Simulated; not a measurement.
# N2Nb2Cr2, r2SCAN: a self-consistent calculation at fixed positions

Program: an electronic-structure code (development build), plane waves with its own PAW datasets. The cell matches entry 1528599 of the Crystallography Open Database, at 0.974 times its volume per atom.

## Input

Lengths are in Å, energies in eV and positions fractional. Keys for the starting density, mixing and convergence are left out.

```yaml
crystal:
  lattice:
    - [3.010345, 0.0, 0.0]
    - [0.0, 3.010345, 0.0]
    - [0.0, 0.0, 7.32613]
  atoms:
    - { symbol: "N", position: [0.0, 0.5, 0.35] }
    - { symbol: "N", position: [0.5, 0.0, 0.65] }
    - { symbol: Nb, position: [0.0, 0.5, 0.669] }
    - { symbol: Nb, position: [0.5, 0.0, 0.331] }
    - { symbol: Cr, position: [0.0, 0.5, 0.088] }
    - { symbol: Cr, position: [0.5, 0.0, 0.912] }
kpoints:
  mp_grid: { grid: [6, 6, 3], shift: [0.0, 0.0, 0.5] }
magnetization:
  spin_polarized: false
scf:
  occupations: { method: fermi_dirac }
  lower_state_search: "off"
hamiltonian:
  pseudopotentials: { kind: paw }
  xc: r2scan
basis:
  ecutwfc: 500
```

## Result

- Free energy: -16666.9320 eV per cell, -2777.8220 eV per atom (its zero depends on the PAW datasets)
- Energy extrapolated to zero smearing: -16666.8886 eV per cell
- Valence electrons: 64
- k-points at the start of the run: 20
- Spin: not polarised

Electrons near each atom are the smooth valence density's integral over a sphere (radii in Å: N 1.02, Nb 1.40, Cr 1.40). The spheres may overlap, only waves up to 11 Å⁻¹ are summed, and the values aren't ionic charges.

| Atom | Electrons |
|---|---|
| N 1 | 5.23 |
| N 2 | 5.23 |
| Nb 3 | 11.79 |
| Nb 4 | 11.79 |
| Cr 5 | 14.03 |
| Cr 6 | 14.03 |

Long-wave Fourier components of the smooth valence density, as its integral over the cell times exp(-iG·r), in electrons:

| h k l | d, Å | Re | Im |
|---|---|---|---|
| 0 0 1 | 7.326 | 5.51 | 0.00 |
| 0 0 2 | 3.663 | -1.51 | 0.00 |
| 0 1 1 | 2.784 | 0.00 | 3.64 |
| 0 1 -1 | 2.784 | 0.00 | -3.64 |
| 1 0 1 | 2.784 | 0.00 | -3.64 |
| 1 0 -1 | 2.784 | 0.00 | 3.64 |
| 0 0 3 | 2.442 | 14.2 | 0.00 |
| 0 1 2 | 2.326 | 0.00 | 16.8 |
| 0 1 -2 | 2.326 | 0.00 | -16.8 |
| 1 0 2 | 2.326 | 0.00 | -16.8 |
| 1 0 -2 | 2.326 | 0.00 | 16.8 |
| 1 1 0 | 2.129 | -27.0 | 0.00 |
| 1 -1 0 | 2.129 | -27.0 | 0.00 |
| 1 1 1 | 2.044 | -5.02 | 0.00 |

This state isn't known to be the ground state.
